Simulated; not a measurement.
# Er4In2Tl4, PBE: a self-consistent calculation at fixed positions

Program: an electronic-structure code (development build), plane waves with its own PAW datasets. The cell is a known structure type with other elements put in, then strained and with its atoms displaced. It was generated, and needn't be a real material.

## Input

Lengths are in Å, energies in eV and positions fractional. Keys for the starting density, mixing and convergence are left out.

```yaml
crystal:
  lattice:
    - [7.654984, -0.098362, -0.004121]
    - [-0.098362, 7.752255, -0.014511]
    - [-0.002365, -0.008326, 4.439847]
  atoms:
    - { symbol: Er, position: [0.214237, 0.683484, 0.531249] }
    - { symbol: Er, position: [0.296352, 0.178709, 0.548851] }
    - { symbol: Er, position: [0.809802, 0.308697, 0.478128] }
    - { symbol: Er, position: [0.696542, 0.885035, 0.576955] }
    - { symbol: In, position: [0.054347, 0.047824, 0.930286] }
    - { symbol: In, position: [0.570694, 0.477077, 0.999547] }
    - { symbol: Tl, position: [0.381772, 0.916109, 0.038318] }
    - { symbol: Tl, position: [0.120166, 0.411035, 0.940243] }
    - { symbol: Tl, position: [0.641374, 0.149372, 0.978624] }
    - { symbol: Tl, position: [0.883755, 0.671741, 0.087695] }
kpoints:
  mp_grid: { grid: [3, 3, 4], shift: [0.5, 0.5, 0.5] }
magnetization:
  spin_polarized: false
scf:
  occupations: { method: fermi_dirac }
  lower_state_search: "off"
hamiltonian:
  pseudopotentials: { kind: paw }
  xc: pbe
basis:
  ecutwfc: 420
```

## Result

- Free energy: -105316.3886 eV per cell, -10531.6389 eV per atom (its zero depends on the PAW datasets)
- Energy extrapolated to zero smearing: -105315.2633 eV per cell
- Valence electrons: 166
- k-points at the start of the run: 18
- Spin: not polarised

Electrons near each atom are the smooth valence density's integral over a sphere (radii in Å: Er 1.40, In 1.40, Tl 1.40). The spheres may overlap, only waves up to 11 Å⁻¹ are summed, and the values aren't ionic charges.

| Atom | Electrons |
|---|---|
| Er 1 | 19.98 |
| Er 2 | 20.10 |
| Er 3 | 20.09 |
| Er 4 | 20.04 |
| In 5 | 11.61 |
| In 6 | 11.53 |
| Tl 7 | 11.58 |
| Tl 8 | 11.53 |
| Tl 9 | 11.74 |
| Tl 10 | 11.46 |

Long-wave Fourier components of the smooth valence density, as its integral over the cell times exp(-iG·r), in electrons:

| h k l | d, Å | Re | Im |
|---|---|---|---|
| 0 1 0 | 7.750 | 9.68 | -9.93 |
| 1 0 0 | 7.653 | 1.15 | 0.88 |
| 1 -1 0 | 5.516 | -17.7 | -0.73 |
| 1 1 0 | 5.377 | -7.84 | 0.97 |
| 0 0 1 | 4.440 | -13.0 | 16.4 |
| 0 2 0 | 3.875 | -14.9 | -0.37 |
| 0 1 -1 | 3.859 | -7.72 | -8.70 |
| 0 1 1 | 3.846 | -1.32 | 10.4 |
| 1 0 -1 | 3.842 | -8.05 | 4.13 |
| 1 0 1 | 3.838 | 6.05 | 2.63 |
| 2 0 0 | 3.827 | -40.8 | -9.82 |
| 1 -2 0 | 3.493 | 23.3 | 9.15 |
| 2 -1 0 | 3.466 | -11.8 | 0.97 |
| 1 -1 1 | 3.462 | 2.27 | -4.15 |

This state isn't known to be the ground state.
